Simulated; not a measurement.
# F6BaPb, a composed functional: a self-consistent calculation at fixed positions

Program: an electronic-structure code (development build), plane waves with its own PAW datasets. The cell is strained, with displaced atoms. It was generated, and needn't be a real material.

## Input

Lengths are in Å, energies in eV and positions fractional. Keys for the starting density, mixing and convergence are left out.

```yaml
crystal:
  lattice:
    - [4.944523, -0.003681, -0.075387]
    - [-0.591675, 4.849414, 0.082055]
    - [-0.661695, -0.581637, 4.952971]
  atoms:
    - { symbol: F, position: [0.27532, 0.268253, 0.862829] }
    - { symbol: F, position: [0.849173, 0.258225, 0.266791] }
    - { symbol: F, position: [0.262603, 0.863646, 0.266248] }
    - { symbol: F, position: [0.730485, 0.722974, 0.140388] }
    - { symbol: F, position: [0.726912, 0.126697, 0.726195] }
    - { symbol: F, position: [0.134412, 0.729875, 0.74631] }
    - { symbol: Ba, position: [0.502731, 0.499667, 0.489087] }
    - { symbol: Pb, position: [0.994707, 0.999336, 0.004677] }
kpoints:
  mp_grid: { grid: [2, 2, 2], shift: [0, 0, 0] }
magnetization:
  spin_polarized: false
scf:
  occupations: { method: fermi_dirac }
hamiltonian:
  pseudopotentials: { kind: paw }
  xc: { exchange: pbe, correlation: pbe, exx: { coeff: 0.422 } }
basis:
  ecutwfc: 420
```

## Result

The hybrid ran on the mesh above. Its free energy and density were then corrected to a 4×4×4 mesh, by adding the change that a PBE run showed between the two meshes.

- Free energy: -22716.5075 eV per cell, -2839.5634 eV per atom (its zero depends on the PAW datasets)
- Valence electrons: 66
- k-points at the start of the run: 8
- Spin: not polarised

Electrons near each atom are the smooth valence density's integral over a sphere (radii in Å: F 0.96, Ba 1.40, Pb 1.40). The spheres may overlap, only waves up to 11 Å⁻¹ are summed, and the values aren't ionic charges.

| Atom | Electrons |
|---|---|
| F 1 | 6.79 |
| F 2 | 6.80 |
| F 3 | 6.83 |
| F 4 | 6.82 |
| F 5 | 6.81 |
| F 6 | 6.79 |
| Ba 7 | 7.35 |
| Pb 8 | 12.58 |

Long-wave Fourier components of the smooth valence density, as the integral over the cell of the density times exp(-iG·r), in electrons:

| h k l | d, Å | Re | Im |
|---|---|---|---|
| 0 0 1 | 4.950 | 10.0 | -0.79 |
| 1 0 0 | 4.846 | 8.91 | 0.83 |
| 0 1 0 | 4.824 | 9.88 | 0.20 |
| 1 0 -1 | 3.774 | 5.40 | -0.61 |
| 1 -1 0 | 3.678 | 5.56 | -0.57 |
| 0 1 -1 | 3.646 | 5.16 | 0.47 |
| 0 1 1 | 3.291 | 15.8 | 0.66 |
| 1 0 1 | 3.218 | 16.8 | -0.52 |
| 1 1 0 | 3.208 | 16.5 | 1.35 |
| 1 -1 -1 | 3.014 | 13.2 | 0.01 |
| 1 1 -1 | 2.933 | 13.8 | 1.88 |
| 1 -1 1 | 2.894 | 12.2 | -0.87 |
| 1 1 1 | 2.502 | -19.8 | -1.13 |
| 0 0 2 | 2.475 | -12.6 | 0.32 |

This state isn't known to be the ground state.
